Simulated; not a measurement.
# F6CdTi, r2SCAN: a self-consistent calculation at fixed positions

Program: an electronic-structure code (development build), plane waves with its own PAW datasets. The cell matches entry 1527894 of the Crystallography Open Database, at 0.979 times its volume per atom.

## Input

Lengths are in Å, energies in eV and positions fractional. Keys for the starting density, mixing and convergence are left out.

```yaml
crystal:
  lattice:
    - [2.66101238, 1.53633748, 4.69648827]
    - [-2.66101238, 1.53633748, 4.69648827]
    - [0.0, -3.07267497, 4.69648827]
  atoms:
    - { symbol: F, position: [0.385, 0.785, 0.04] }
    - { symbol: F, position: [0.04, 0.385, 0.785] }
    - { symbol: F, position: [0.785, 0.04, 0.385] }
    - { symbol: F, position: [0.615, 0.215, 0.96] }
    - { symbol: F, position: [0.96, 0.615, 0.215] }
    - { symbol: F, position: [0.215, 0.96, 0.615] }
    - { symbol: Cd, position: [0.0, 0.0, 0.0] }
    - { symbol: Ti, position: [0.5, 0.5, 0.5] }
kpoints:
  mp_grid: { grid: [4, 4, 4], shift: [0.5, 0.5, 0.5] }
magnetization:
  spin_polarized: true
scf:
  occupations: { method: fermi_dirac, width: 0.0222 }
hamiltonian:
  pseudopotentials: { kind: paw }
  xc: r2scan
basis:
  ecutwfc: 500
```

## Result

- Free energy: -15627.6691 eV per cell, -1953.4586 eV per atom (its zero depends on the PAW datasets)
- Energy extrapolated to zero smearing: -15627.6669 eV per cell
- Valence electrons: 74
- k-points at the start of the run: 32 (the crystal's symmetry wasn't imposed)
- Spin: collinear
- Total spin moment of the cell: about 0.0 μB

Electrons near each atom are the smooth valence density's integral over a sphere (radii in Å: F 0.96, Cd 1.40, Ti 1.40). The spheres may overlap, only waves up to 11 Å⁻¹ are summed, and the values aren't ionic charges. The spin moments are the program's own, from other spheres that don't overlap.

| Atom | Electrons | Spin moment, μB |
|---|---|---|
| F 1 | 6.74 | -0.14 |
| F 2 | 6.74 | -0.14 |
| F 3 | 6.74 | -0.14 |
| F 4 | 6.74 | -0.14 |
| F 5 | 6.74 | -0.14 |
| F 6 | 6.74 | -0.14 |
| Cd 7 | 20.38 | -0.40 |
| Ti 8 | 9.99 | 1.06 |

Long-wave Fourier components of the smooth valence density, as its integral over the cell times exp(-iG·r), in electrons:

| h k l | d, Å | Re | Im |
|---|---|---|---|
| 1 1 1 | 4.697 | 17.0 | 0.00 |
| 0 0 1 | 4.381 | 12.8 | 0.00 |
| 0 1 0 | 4.381 | 12.8 | 0.00 |
| 1 0 0 | 4.381 | 12.8 | 0.00 |
| 1 1 0 | 3.857 | 23.9 | 0.00 |
| 0 1 1 | 3.857 | 23.9 | 0.00 |
| 1 0 1 | 3.857 | 23.9 | 0.00 |
| 1 1 2 | 2.799 | 21.3 | 0.00 |
| 1 2 1 | 2.799 | 21.3 | 0.00 |
| 2 1 1 | 2.799 | 21.3 | 0.00 |
| 0 1 -1 | 2.661 | 4.41 | 0.00 |
| 1 0 -1 | 2.661 | 4.39 | 0.00 |
| 1 -1 0 | 2.661 | 4.40 | 0.00 |
| 2 2 1 | 2.404 | 1.33 | 0.00 |

This state isn't known to be the ground state.
